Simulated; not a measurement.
# K2Li2Se2, PBE: a self-consistent calculation at fixed positions

Program: an electronic-structure code (development build), plane waves with its own PAW datasets. The cell is a known structure type with other elements put in, at an estimated volume. It was generated, and needn't be a real material.

## Input

Lengths are in Å, energies in eV and positions fractional. Keys for the starting density, mixing and convergence are left out.

```yaml
crystal:
  lattice:
    - [2.668556, 4.622071, 0.0]
    - [-2.668556, 4.622071, 0.0]
    - [0.0, 0.0, 8.76522]
  atoms:
    - { symbol: K, position: [0.0, 0.0, 0.0] }
    - { symbol: K, position: [0.0, 0.0, 0.5] }
    - { symbol: Li, position: [0.6667, 0.6666, 0.25] }
    - { symbol: Li, position: [0.3334, 0.3333, 0.75] }
    - { symbol: Se, position: [0.3333, 0.3334, 0.25] }
    - { symbol: Se, position: [0.6666, 0.6667, 0.75] }
kpoints:
  mp_grid: { grid: [4, 4, 2], shift: [0.0, 0.0, 0.5] }
magnetization:
  spin_polarized: false
scf:
  occupations: { method: fermi_dirac }
  lower_state_search: "off"
hamiltonian:
  pseudopotentials: { kind: paw }
  xc: pbe
basis:
  ecutwfc: 420
```

## Result

- Free energy: -14428.5109 eV per cell, -2404.7518 eV per atom (its zero depends on the PAW datasets)
- Energy extrapolated to zero smearing: -14428.5108 eV per cell
- Valence electrons: 56
- k-points at the start of the run: 7
- Spin: not polarised

Electrons near each atom are the smooth valence density's integral over a sphere (radii in Å: K 1.40, Li 1.40, Se 1.40). The spheres may overlap, only waves up to 11 Å⁻¹ are summed, and the values aren't ionic charges.

| Atom | Electrons |
|---|---|
| K 1 | 7.80 |
| K 2 | 7.80 |
| Li 3 | 2.26 |
| Li 4 | 2.26 |
| Se 5 | 14.85 |
| Se 6 | 14.85 |

Long-wave Fourier components of the smooth valence density, as the integral over the cell of the density times exp(-iG·r), in electrons:

| h k l | d, Å | Re | Im |
|---|---|---|---|
| 0 1 0 | 4.622 | -2.43 | 0.00 |
| 1 0 0 | 4.622 | -2.43 | 0.00 |
| 1 1 0 | 4.622 | -2.43 | 0.00 |
| 0 0 2 | 4.383 | -17.8 | 0.00 |
| 0 1 1 | 4.088 | -19.0 | 0.01 |
| 0 1 -1 | 4.088 | 19.0 | -0.01 |
| 1 0 1 | 4.088 | -19.0 | -0.01 |
| 1 0 -1 | 4.088 | 19.0 | 0.01 |
| 1 1 1 | 4.088 | 19.0 | 0.00 |
| 1 1 -1 | 4.088 | -19.0 | 0.00 |
| 0 1 2 | 3.180 | 23.7 | 0.00 |
| 0 1 -2 | 3.180 | 23.7 | 0.00 |
| 1 0 2 | 3.180 | 23.7 | 0.00 |
| 1 0 -2 | 3.180 | 23.7 | 0.00 |

This state isn't known to be the ground state.
